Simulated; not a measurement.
# Cr10B6, r2SCAN: a self-consistent calculation at fixed positions

Program: an electronic-structure code (development build), plane waves with its own PAW datasets. The cell matches entry 7209448 of the Crystallography Open Database, at 0.962 times its volume per atom.

## Input

Lengths are in Å, energies in eV and positions fractional. Keys for the starting density, mixing and convergence are left out.

```yaml
crystal:
  lattice:
    - [-2.65012291, 2.65012291, 5.02783094]
    - [2.65012291, -2.65012291, 5.02783094]
    - [2.65012291, 2.65012291, -5.02783094]
  atoms:
    - { symbol: Cr, position: [0.0, 0.0, 0.0], spin: 3.0 }
    - { symbol: Cr, position: [0.5, 0.5, 0.0], spin: 3.0 }
    - { symbol: Cr, position: [0.81, 0.31, 0.828], spin: 3.0 }
    - { symbol: Cr, position: [0.31, 0.482, 0.5], spin: 3.0 }
    - { symbol: Cr, position: [0.482, 0.982, 0.172], spin: 3.0 }
    - { symbol: Cr, position: [0.982, 0.81, 0.5], spin: 3.0 }
    - { symbol: Cr, position: [0.69, 0.518, 0.5], spin: 3.0 }
    - { symbol: Cr, position: [0.19, 0.69, 0.172], spin: 3.0 }
    - { symbol: Cr, position: [0.018, 0.19, 0.5], spin: 3.0 }
    - { symbol: Cr, position: [0.518, 0.018, 0.828], spin: 3.0 }
    - { symbol: B, position: [0.25, 0.25, 0.0], spin: 0.0 }
    - { symbol: B, position: [0.75, 0.75, 0.0], spin: 0.0 }
    - { symbol: B, position: [0.882, 0.382, 0.264], spin: 0.0 }
    - { symbol: B, position: [0.382, 0.118, 0.5], spin: 0.0 }
    - { symbol: B, position: [0.118, 0.618, 0.736], spin: 0.0 }
    - { symbol: B, position: [0.618, 0.882, 0.5], spin: 0.0 }
kpoints:
  mp_grid: { grid: [4, 4, 5], shift: [0.0, 0.0, 0.0] }
magnetization:
  spin_polarized: true
scf:
  occupations: { method: fermi_dirac }
hamiltonian:
  pseudopotentials: { kind: paw }
  xc: r2scan
basis:
  ecutwfc: 500
```

## Result

- Free energy: -34770.6751 eV per cell, -2173.1672 eV per atom (its zero depends on the PAW datasets)
- Energy extrapolated to zero smearing: -34770.4804 eV per cell
- Valence electrons: 158
- k-points at the start of the run: 27
- Spin: collinear, with every site's spin moment under 0.01 μB

Electrons near each atom are the smooth valence density's integral over a sphere (radii in Å: Cr 1.40, B 1.15). The spheres may overlap, only waves up to 11 Å⁻¹ are summed, and the values aren't ionic charges.

| Atom | Electrons |
|---|---|
| Cr 1 | 14.61 |
| Cr 2 | 14.61 |
| Cr 3 | 14.31 |
| Cr 4 | 14.30 |
| Cr 5 | 14.31 |
| Cr 6 | 14.30 |
| Cr 7 | 14.30 |
| Cr 8 | 14.31 |
| Cr 9 | 14.30 |
| Cr 10 | 14.31 |
| B 11 | 3.09 |
| B 12 | 3.09 |
| B 13 | 3.61 |
| B 14 | 3.61 |
| B 15 | 3.61 |
| B 16 | 3.61 |

Long-wave Fourier components of the smooth valence density, as its integral over the cell times exp(-iG·r), in electrons:

| h k l | d, Å | Re | Im |
|---|---|---|---|
| 1 1 -1 | 5.028 | 3.56 | 0.00 |
| 0 0 1 | 3.748 | -1.67 | 0.00 |
| 1 -1 0 | 3.748 | -1.67 | 0.00 |
| 0 2 -1 | 3.005 | 18.2 | 0.00 |
| 1 1 0 | 3.005 | 18.2 | 0.00 |
| 1 1 -2 | 3.005 | 18.2 | 0.00 |
| 2 0 -1 | 3.005 | 18.2 | 0.00 |
| 1 -1 1 | 2.650 | -12.4 | 0.00 |
| 1 -1 -1 | 2.650 | -12.4 | 0.00 |
| 2 2 -2 | 2.514 | -34.1 | 0.00 |
| 0 2 0 | 2.344 | 21.6 | 0.00 |
| 0 2 -2 | 2.344 | 21.6 | 0.00 |
| 2 0 0 | 2.344 | 21.6 | 0.00 |
| 2 0 -2 | 2.344 | 21.6 | 0.00 |

This state isn't known to be the ground state.
